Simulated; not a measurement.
# AsC2H5, ωPBEh: a self-consistent calculation at fixed positions

Program: an electronic-structure code (development build), plane waves with its own PAW datasets. The system is an isolated atom, molecule or cluster in a periodic box.

## Input

Lengths are in Å, energies in eV and positions fractional. Keys for the starting density, mixing and convergence are left out.

```yaml
crystal:
  lattice:
    - [13.049796, 0.0, 0.0]
    - [0.0, 10.900892, 0.0]
    - [0.0, 0.0, 10.848534]
  atoms:
    - { symbol: As, position: [0.554032101, 0.458870837, 0.582989304] }
    - { symbol: C, position: [0.485859263, 0.529596554, 0.490645157] }
    - { symbol: C, position: [0.368714265, 0.494318116, 0.462899548] }
    - { symbol: H, position: [0.66699823, 0.497806493, 0.599429275] }
    - { symbol: H, position: [0.517471588, 0.601353248, 0.420743455] }
    - { symbol: H, position: [0.365061024, 0.398646752, 0.447451747] }
    - { symbol: H, position: [0.335343774, 0.554239348, 0.400570725] }
    - { symbol: H, position: [0.33300177, 0.514279797, 0.553505286] }
kpoints:
  mp_grid: { grid: [1, 1, 1], shift: [0, 0, 0] }
magnetization:
  spin_polarized: false
scf:
  occupations: { method: fermi_dirac }
hamiltonian:
  pseudopotentials: { kind: paw }
  xc: wpbeh
basis:
  ecutwfc: 420
```

## Result

- Free energy: -5435.9803 eV per cell, -679.4975 eV per atom (its zero depends on the PAW datasets)
- Valence electrons: 28
- k-points at the start of the run: 1
- Spin: not polarised

Electrons near each atom are the smooth valence density's integral over a sphere (radii in Å: As 1.40, C 1.06, H 0.66). The spheres may overlap, only waves up to 11 Å⁻¹ are summed, and the values aren't ionic charges.

| Atom | Electrons |
|---|---|
| As 1 | 14.98 |
| C 2 | 4.57 |
| C 3 | 4.60 |
| H 4 | 0.68 |
| H 5 | 0.79 |
| H 6 | 0.91 |
| H 7 | 0.94 |
| H 8 | 0.86 |

Long-wave Fourier components of the smooth valence density, as its integral over the cell times exp(-iG·r), in electrons:

| h k l | d, Å | Re | Im |
|---|---|---|---|
| 1 0 0 | 13.050 | -23.4 | 0.25 |
| 0 1 0 | 10.901 | -26.0 | -2.80 |
| 0 0 1 | 10.848 | -24.3 | 5.73 |
| 1 1 0 | 8.366 | 22.7 | 2.24 |
| 1 -1 0 | 8.366 | 20.7 | -2.74 |
| 1 0 1 | 8.342 | 16.5 | -5.17 |
| 1 0 -1 | 8.342 | 24.2 | 5.65 |
| 0 1 1 | 7.689 | 24.6 | -3.15 |
| 0 1 -1 | 7.689 | 20.5 | 7.69 |
| 1 1 1 | 6.625 | -18.0 | 3.54 |
| 1 1 -1 | 6.625 | -21.3 | -7.95 |
| 1 -1 1 | 6.625 | -12.6 | 6.27 |
| 1 -1 -1 | 6.625 | -23.5 | -2.68 |
| 2 0 0 | 6.525 | 13.3 | -2.87 |

This state isn't known to be the ground state.
